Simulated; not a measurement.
# Tl4Sb4S8, r2SCAN: a self-consistent calculation at fixed positions

Program: an electronic-structure code (development build), plane waves with its own PAW datasets. The cell matches entry 9007704 of the Crystallography Open Database, at 0.972 times its volume per atom.

## Input

Lengths are in Å, energies in eV and positions fractional. Keys for the starting density, mixing and convergence are left out.

```yaml
crystal:
  lattice:
    - [6.065368, 0.0, 0.0]
    - [-1.424544, 6.068815, 0.0]
    - [-1.711032, -2.770109, 11.265498]
  atoms:
    - { symbol: Tl, position: [0.5616, 0.3084, 0.6619] }
    - { symbol: Tl, position: [0.4384, 0.6916, 0.3381] }
    - { symbol: Tl, position: [0.1056, 0.2846, 0.918] }
    - { symbol: Tl, position: [0.8944, 0.7154, 0.082] }
    - { symbol: Sb, position: [0.5961, 0.2163, 0.1583] }
    - { symbol: Sb, position: [0.4039, 0.7837, 0.8417] }
    - { symbol: Sb, position: [0.0359, 0.2156, 0.407] }
    - { symbol: Sb, position: [0.9641, 0.7844, 0.593] }
    - { symbol: S, position: [0.412, 0.82, 0.0956] }
    - { symbol: S, position: [0.588, 0.18, 0.9044] }
    - { symbol: S, position: [0.001, 0.222, 0.1769] }
    - { symbol: S, position: [0.999, 0.778, 0.8231] }
    - { symbol: S, position: [0.632, 0.221, 0.3806] }
    - { symbol: S, position: [0.368, 0.779, 0.6194] }
    - { symbol: S, position: [0.985, 0.811, 0.3603] }
    - { symbol: S, position: [0.015, 0.189, 0.6397] }
kpoints:
  mp_grid: { grid: [3, 3, 2], shift: [0.0, 0.0, 0.0] }
magnetization:
  spin_polarized: false
scf:
  occupations: { method: fermi_dirac }
  lower_state_search: "off"
hamiltonian:
  pseudopotentials: { kind: paw }
  xc: r2scan
basis:
  ecutwfc: 500
```

## Result

- Free energy: -79083.8450 eV per cell, -4942.7403 eV per atom (its zero depends on the PAW datasets)
- Energy extrapolated to zero smearing: -79083.8450 eV per cell
- Valence electrons: 160
- k-points at the start of the run: 10
- Spin: not polarised

Electrons near each atom are the smooth valence density's integral over a sphere (radii in Å: Tl 1.40, Sb 1.40, S 1.32). The spheres may overlap, only waves up to 11 Å⁻¹ are summed, and the values aren't ionic charges.

| Atom | Electrons |
|---|---|
| Tl 1 | 11.17 |
| Tl 2 | 11.17 |
| Tl 3 | 11.18 |
| Tl 4 | 11.18 |
| Sb 5 | 13.08 |
| Sb 6 | 13.08 |
| Sb 7 | 13.04 |
| Sb 8 | 13.04 |
| S 9 | 5.34 |
| S 10 | 5.34 |
| S 11 | 5.34 |
| S 12 | 5.34 |
| S 13 | 5.35 |
| S 14 | 5.35 |
| S 15 | 5.34 |
| S 16 | 5.34 |

Long-wave Fourier components of the smooth valence density, as its integral over the cell times exp(-iG·r), in electrons:

| h k l | d, Å | Re | Im |
|---|---|---|---|
| 0 0 1 | 11.265 | -0.92 | 0.00 |
| 0 1 0 | 5.893 | 9.57 | 0.00 |
| 0 1 -1 | 5.824 | 8.97 | 0.00 |
| 1 0 0 | 5.786 | 5.32 | 0.00 |
| 0 0 2 | 5.633 | -2.35 | 0.00 |
| 1 0 -1 | 5.624 | -21.5 | 0.00 |
| 1 -1 0 | 4.816 | -8.06 | 0.00 |
| 0 1 1 | 4.775 | -10.4 | 0.00 |
| 1 0 1 | 4.773 | 0.34 | 0.00 |
| 0 1 -2 | 4.666 | -0.45 | 0.00 |
| 1 0 -2 | 4.512 | 0.40 | 0.00 |
| 1 -1 1 | 4.475 | -4.98 | 0.00 |
| 1 -1 -1 | 4.383 | -19.2 | 0.00 |
| 1 1 -1 | 3.813 | -14.6 | 0.00 |

This state isn't known to be the ground state.
